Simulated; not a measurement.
# Ti2Bi4Cl, r2SCAN with spin-orbit coupling: a self-consistent calculation at fixed positions

Program: an electronic-structure code (development build), plane waves with its own PAW datasets. The cell is a crystal's, with a point defect. It was generated, and needn't be a real material.

## Input

Lengths are in Å, energies in eV and positions fractional. Keys for the starting density, mixing and convergence are left out.

```yaml
crystal:
  lattice:
    - [6.746765, 3.803628, 0.055109]
    - [-2.274239, 3.847478, -0.027678]
    - [0.044216, -0.008611, 4.841927]
  atoms:
    - { symbol: Ti, position: [0.994233, 0.005064, 0.024383] }
    - { symbol: Ti, position: [0.507646, 0.494613, 0.00716] }
    - { symbol: Bi, position: [0.169083, 0.502249, 0.48574] }
    - { symbol: Bi, position: [0.66802, 0.986307, 0.479734] }
    - { symbol: Bi, position: [0.339617, 0.003379, 0.480283] }
    - { symbol: Bi, position: [0.838561, 0.515797, 0.49052] }
    - { symbol: Cl, position: [0.010246, 0.927252, 0.507781] }
kpoints:
  mp_grid: { grid: [3, 4, 4], shift: [0.5, 0.5, 0.0] }
magnetization:
  noncollinear: true
  spin_orbit: true
scf:
  occupations: { method: methfessel_paxton, width: 0.0285 }
hamiltonian:
  pseudopotentials: { kind: paw_fr }
  xc: r2scan
basis:
  ecutwfc: 500
```

## Result

- Free energy: -55581.8570 eV per cell, -7940.2653 eV per atom (its zero depends on the PAW datasets)
- Energy extrapolated to zero smearing: -55581.8570 eV per cell
- Valence electrons: 91
- k-points at the start of the run: 24
- Spin: spinor wavefunctions, with every site's spin moment under 0.01 μB

Electrons near each atom are the smooth valence density's integral over a sphere (radii in Å: Ti 1.40, Bi 1.40, Cl 1.28). The spheres may overlap, only waves up to 11 Å⁻¹ are summed, and the values aren't ionic charges.

| Atom | Electrons |
|---|---|
| Ti 1 | 10.69 |
| Ti 2 | 10.41 |
| Bi 3 | 13.48 |
| Bi 4 | 13.38 |
| Bi 5 | 13.38 |
| Bi 6 | 13.51 |
| Cl 7 | 7.02 |

Long-wave Fourier components of the smooth valence density, as its integral over the cell times exp(-iG·r), in electrons:

| h k l | d, Å | Re | Im |
|---|---|---|---|
| 1 0 0 | 7.743 | 6.07 | 0.53 |
| 0 0 1 | 4.841 | -31.6 | -6.24 |
| 0 1 0 | 4.468 | 4.56 | 3.52 |
| 1 0 1 | 4.131 | -4.86 | 0.89 |
| 1 0 -1 | 4.079 | -4.53 | 1.20 |
| 1 -1 0 | 3.905 | 2.37 | -2.14 |
| 2 0 0 | 3.871 | 2.50 | 0.16 |
| 1 1 0 | 3.836 | -0.57 | 2.41 |
| 0 1 -1 | 3.303 | -3.48 | -2.19 |
| 0 1 1 | 3.264 | -3.42 | -5.24 |
| 1 -1 1 | 3.066 | 26.9 | 1.67 |
| 2 0 1 | 3.044 | 26.2 | -0.26 |
| 1 -1 -1 | 3.014 | 25.7 | 1.35 |
| 1 1 -1 | 3.012 | 28.4 | -2.40 |

A later search on this cell and these settings reached a lower state, so the state above isn't the ground state.
